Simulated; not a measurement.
# V2P2, r2SCAN: a self-consistent calculation at fixed positions

Program: an electronic-structure code (development build), plane waves with its own PAW datasets. The cell is a known structure type with other elements put in, at an estimated volume. It was generated, and needn't be a real material.

## Input

Lengths are in Å, energies in eV and positions fractional. Keys for the starting density, mixing and convergence are left out.

```yaml
crystal:
  lattice:
    - [5.04856875, 2.52428438, 2.52428438]
    - [2.52428438, 5.04856875, 2.52428438]
    - [2.52428438, 2.52428438, 5.04856875]
  atoms:
    - { symbol: V, position: [0.0, 0.0, 0.0], spin: 2.0 }
    - { symbol: V, position: [0.5, 0.5, 0.5], spin: -2.0 }
    - { symbol: P, position: [0.25, 0.25, 0.25] }
    - { symbol: P, position: [0.75, 0.75, 0.75] }
kpoints:
  mp_grid: { grid: [6, 6, 6], shift: [0.0, 0.0, 0.0] }
magnetization:
  spin_polarized: true
scf:
  occupations: { method: fermi_dirac, width: 0.0365 }
hamiltonian:
  pseudopotentials: { kind: paw }
  xc: r2scan
basis:
  ecutwfc: 500
```

## Result

- Free energy: -7354.8174 eV per cell, -1838.7044 eV per atom (its zero depends on the PAW datasets)
- Energy extrapolated to zero smearing: -7354.8116 eV per cell
- Valence electrons: 36
- k-points at the start of the run: 112 (the crystal's symmetry wasn't imposed)
- Spin: collinear
- Total spin moment of the cell: about 0.0 μB

Electrons near each atom are the smooth valence density's integral over a sphere (radii in Å: V 1.40, P 1.39). The spheres may overlap, only waves up to 11 Å⁻¹ are summed, and the values aren't ionic charges. The spin moments are the program's own, from other spheres that don't overlap.

| Atom | Electrons | Spin moment, μB |
|---|---|---|
| V 1 | 12.10 | 1.75 |
| V 2 | 12.10 | -1.75 |
| P 3 | 4.75 | 0.00 |
| P 4 | 4.75 | 0.00 |

Long-wave Fourier components of the smooth valence density, as the integral over the cell of the density times exp(-iG·r), in electrons:

| h k l | d, Å | Re | Im |
|---|---|---|---|
| 2 2 2 | 2.915 | 12.9 | 0.00 |
| 1 0 1 | 2.915 | 12.9 | 0.00 |
| 0 1 1 | 2.915 | 12.9 | 0.00 |
| 1 1 0 | 2.915 | 12.9 | 0.00 |
| 2 1 1 | 2.524 | 16.6 | 0.00 |
| 1 1 2 | 2.524 | 16.7 | 0.00 |
| 1 2 1 | 2.524 | 16.7 | 0.00 |
| 3 3 2 | 1.785 | 9.96 | 0.00 |
| 3 2 3 | 1.785 | 9.96 | 0.00 |
| 2 3 3 | 1.785 | 10.0 | 0.00 |
| 0 1 -1 | 1.785 | 9.99 | 0.00 |
| 1 -1 0 | 1.785 | 10.0 | 0.00 |
| 1 0 -1 | 1.785 | 10.0 | 0.00 |
| 4 3 3 | 1.522 | 8.06 | 0.00 |

This state isn't known to be the ground state.
